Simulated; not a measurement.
# Cr2Yb2, PBE: a self-consistent calculation at fixed positions

Program: an electronic-structure code (development build), plane waves with its own PAW datasets. The cell is a known structure type with other elements put in, then strained and with its atoms displaced. It was generated, and needn't be a real material.

## Input

Lengths are in Å, energies in eV and positions fractional. Keys for the starting density, mixing and convergence are left out.

```yaml
crystal:
  lattice:
    - [4.354795, -0.024363, 0.038625]
    - [-0.024363, 4.345048, 0.012502]
    - [0.033748, 0.010924, 3.853627]
  atoms:
    - { symbol: Cr, position: [0.962081, 0.020334, 0.989839] }
    - { symbol: Cr, position: [0.528129, 0.428027, 0.018816] }
    - { symbol: Yb, position: [0.02533, 0.471907, 0.51667] }
    - { symbol: Yb, position: [0.507162, 0.969517, 0.513261] }
kpoints:
  mp_grid: { grid: [4, 4, 5], shift: [0.0, 0.0, 0.0] }
magnetization:
  spin_polarized: false
scf:
  occupations: { method: fermi_dirac }
  lower_state_search: "off"
hamiltonian:
  pseudopotentials: { kind: paw }
  xc: pbe
basis:
  ecutwfc: 420
```

## Result

- Free energy: -34341.6428 eV per cell, -8585.4107 eV per atom (its zero depends on the PAW datasets)
- Energy extrapolated to zero smearing: -34341.4627 eV per cell
- Valence electrons: 76
- k-points at the start of the run: 42
- Spin: not polarised

Electrons near each atom are the smooth valence density's integral over a sphere (radii in Å: Cr 1.40, Yb 1.40). The spheres may overlap, only waves up to 11 Å⁻¹ are summed, and the values aren't ionic charges.

| Atom | Electrons |
|---|---|
| Cr 1 | 13.37 |
| Cr 2 | 13.34 |
| Yb 3 | 22.37 |
| Yb 4 | 22.38 |

Long-wave Fourier components of the smooth valence density, as its integral over the cell times exp(-iG·r), in electrons:

| h k l | d, Å | Re | Im |
|---|---|---|---|
| 1 0 0 | 4.354 | -0.38 | 2.53 |
| 0 1 0 | 4.345 | 1.02 | -6.23 |
| 0 0 1 | 3.853 | -15.6 | 2.94 |
| 1 -1 0 | 3.093 | -15.4 | 7.23 |
| 1 1 0 | 3.058 | -14.5 | 0.92 |
| 1 0 1 | 2.911 | 0.40 | 7.57 |
| 0 1 1 | 2.891 | 0.56 | -4.21 |
| 0 1 -1 | 2.874 | 1.25 | -6.58 |
| 1 0 -1 | 2.861 | -0.11 | 3.62 |
| 1 -1 1 | 2.422 | 39.1 | -12.5 |
| 1 1 1 | 2.415 | 43.7 | 2.27 |
| 1 -1 -1 | 2.402 | 41.9 | -6.86 |
| 1 1 -1 | 2.376 | 42.3 | 8.20 |
| 2 0 0 | 2.177 | 38.2 | -4.39 |

This state isn't known to be the ground state.
